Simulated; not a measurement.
# Co4Er2, PBE: a self-consistent calculation at fixed positions

Program: an electronic-structure code (development build), plane waves with its own PAW datasets. The cell is a known structure type with other elements put in, then strained and with its atoms displaced. It was generated, and needn't be a real material.

## Input

Lengths are in Å, energies in eV and positions fractional. Keys for the starting density, mixing and convergence are left out.

```yaml
crystal:
  lattice:
    - [0.007628, 3.455392, 3.577408]
    - [3.539956, -0.033724, 3.61876]
    - [3.548801, 3.505588, -0.042569]
  atoms:
    - { symbol: Co, position: [0.646071, 0.60192, 0.586492] }
    - { symbol: Co, position: [0.127789, 0.590879, 0.616194] }
    - { symbol: Co, position: [0.631558, 0.636697, 0.143355] }
    - { symbol: Co, position: [0.636322, 0.132656, 0.621484] }
    - { symbol: Er, position: [0.048286, 0.973441, 0.963336] }
    - { symbol: Er, position: [0.234939, 0.266657, 0.236219] }
kpoints:
  mp_grid: { grid: [5, 4, 4], shift: [0.5, 0.0, 0.0] }
magnetization:
  spin_polarized: false
scf:
  occupations: { method: fermi_dirac }
  lower_state_search: "off"
hamiltonian:
  pseudopotentials: { kind: paw }
  xc: pbe
basis:
  ecutwfc: 420
```

## Result

- Free energy: -44676.8154 eV per cell, -7446.1359 eV per atom (its zero depends on the PAW datasets)
- Energy extrapolated to zero smearing: -44676.1733 eV per cell
- Valence electrons: 112
- k-points at the start of the run: 42
- Spin: not polarised

Electrons near each atom are the smooth valence density's integral over a sphere (radii in Å: Co 1.39, Er 1.40). The spheres may overlap, only waves up to 11 Å⁻¹ are summed, and the values aren't ionic charges.

| Atom | Electrons |
|---|---|
| Co 1 | 16.98 |
| Co 2 | 16.85 |
| Co 3 | 16.95 |
| Co 4 | 16.84 |
| Er 5 | 20.21 |
| Er 6 | 20.26 |

Long-wave Fourier components of the smooth valence density, as its integral over the cell times exp(-iG·r), in electrons:

| h k l | d, Å | Re | Im |
|---|---|---|---|
| 0 0 1 | 4.140 | -6.20 | 2.45 |
| 0 1 0 | 4.126 | -8.16 | 2.30 |
| 1 1 1 | 4.074 | -7.51 | 2.09 |
| 1 0 0 | 4.062 | 0.17 | 0.22 |
| 1 1 0 | 3.619 | -2.62 | -2.31 |
| 0 1 1 | 3.541 | 10.5 | 7.77 |
| 1 0 1 | 3.497 | 2.64 | -4.12 |
| 0 1 -1 | 2.545 | 25.3 | -2.25 |
| 1 0 -1 | 2.531 | 23.0 | -11.7 |
| 1 2 1 | 2.530 | 24.4 | 1.87 |
| 1 1 2 | 2.494 | 25.9 | 7.10 |
| 2 1 1 | 2.485 | 24.6 | -9.40 |
| 1 -1 0 | 2.482 | 23.4 | -3.11 |
| 1 1 -1 | 2.186 | 25.7 | -28.1 |

This state isn't known to be the ground state.
